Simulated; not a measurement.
# O6Au4, a composed functional: a self-consistent calculation at fixed positions

Program: an electronic-structure code (development build), plane waves with its own PAW datasets. The cell is strained, with displaced atoms. It was generated, and needn't be a real material. It carries a charge of +2 e.

## Input

Lengths are in Å, energies in eV and positions fractional. Keys for the starting density, mixing and convergence are left out.

```yaml
crystal:
  lattice:
    - [0.075742, 0.055337, 3.744545]
    - [0.136591, -5.33666, 1.796433]
    - [6.444988, -0.148037, -1.745705]
  atoms:
    - { symbol: O, position: [0.793545, 0.99762, 0.978359] }
    - { symbol: O, position: [0.578996, 0.515422, 0.513316] }
    - { symbol: O, position: [0.900506, 0.529724, 0.164885] }
    - { symbol: O, position: [0.304829, 0.450211, 0.844258] }
    - { symbol: O, position: [0.513834, 0.037907, 0.345907] }
    - { symbol: O, position: [0.206959, 0.961206, 0.67431] }
    - { symbol: Au, position: [0.591646, 0.725404, 0.920794] }
    - { symbol: Au, position: [0.413677, 0.270028, 0.074448] }
    - { symbol: Au, position: [0.442931, 0.2392, 0.599493] }
    - { symbol: Au, position: [0.066857, 0.769046, 0.39203] }
kpoints:
  mp_grid: { grid: [5, 4, 3], shift: [0.0, 0.0, 0.0] }
magnetization:
  spin_polarized: false
scf:
  occupations: { method: fermi_dirac }
  lower_state_search: "off"
hamiltonian:
  pseudopotentials: { kind: paw }
  xc: { exchange: pbe, correlation: lda }
total_charge: 2
basis:
  ecutwfc: 420
```

## Result

- Free energy: -56426.8408 eV per cell, -5642.6841 eV per atom (its zero depends on the PAW datasets)
- Energy extrapolated to zero smearing: -56426.6867 eV per cell
- Valence electrons: 110
- k-points at the start of the run: 31
- Spin: not polarised

Electrons near each atom are the smooth valence density's integral over a sphere (radii in Å: O 0.95, Au 1.40). The spheres may overlap, only waves up to 11 Å⁻¹ are summed, and the values aren't ionic charges.

| Atom | Electrons |
|---|---|
| O 1 | 5.58 |
| O 2 | 5.51 |
| O 3 | 5.58 |
| O 4 | 5.75 |
| O 5 | 5.53 |
| O 6 | 5.48 |
| Au 7 | 18.08 |
| Au 8 | 18.20 |
| Au 9 | 17.88 |
| Au 10 | 17.66 |

Long-wave Fourier components of the smooth valence density, as the integral over the cell of the density times exp(-iG·r), in electrons:

| h k l | d, Å | Re | Im |
|---|---|---|---|
| 0 0 1 | 6.476 | 3.22 | 1.16 |
| 0 1 0 | 5.360 | -1.36 | -0.14 |
| 0 1 1 | 4.208 | -1.72 | -0.30 |
| 0 1 -1 | 4.054 | -9.76 | -0.56 |
| 1 0 0 | 3.461 | -25.9 | -8.37 |
| 1 1 0 | 3.422 | -10.2 | 24.4 |
| 1 0 -1 | 3.415 | -12.6 | 25.0 |
| 1 1 -1 | 3.337 | -22.5 | -10.4 |
| 0 0 2 | 3.238 | 21.1 | 2.00 |
| 0 1 2 | 2.819 | -36.6 | 1.12 |
| 1 1 1 | 2.788 | -3.22 | -4.01 |
| 1 0 1 | 2.785 | -5.72 | -2.68 |
| 0 1 -2 | 2.726 | 32.3 | -3.70 |
| 1 0 -2 | 2.715 | -6.88 | -4.90 |

This state isn't known to be the ground state.
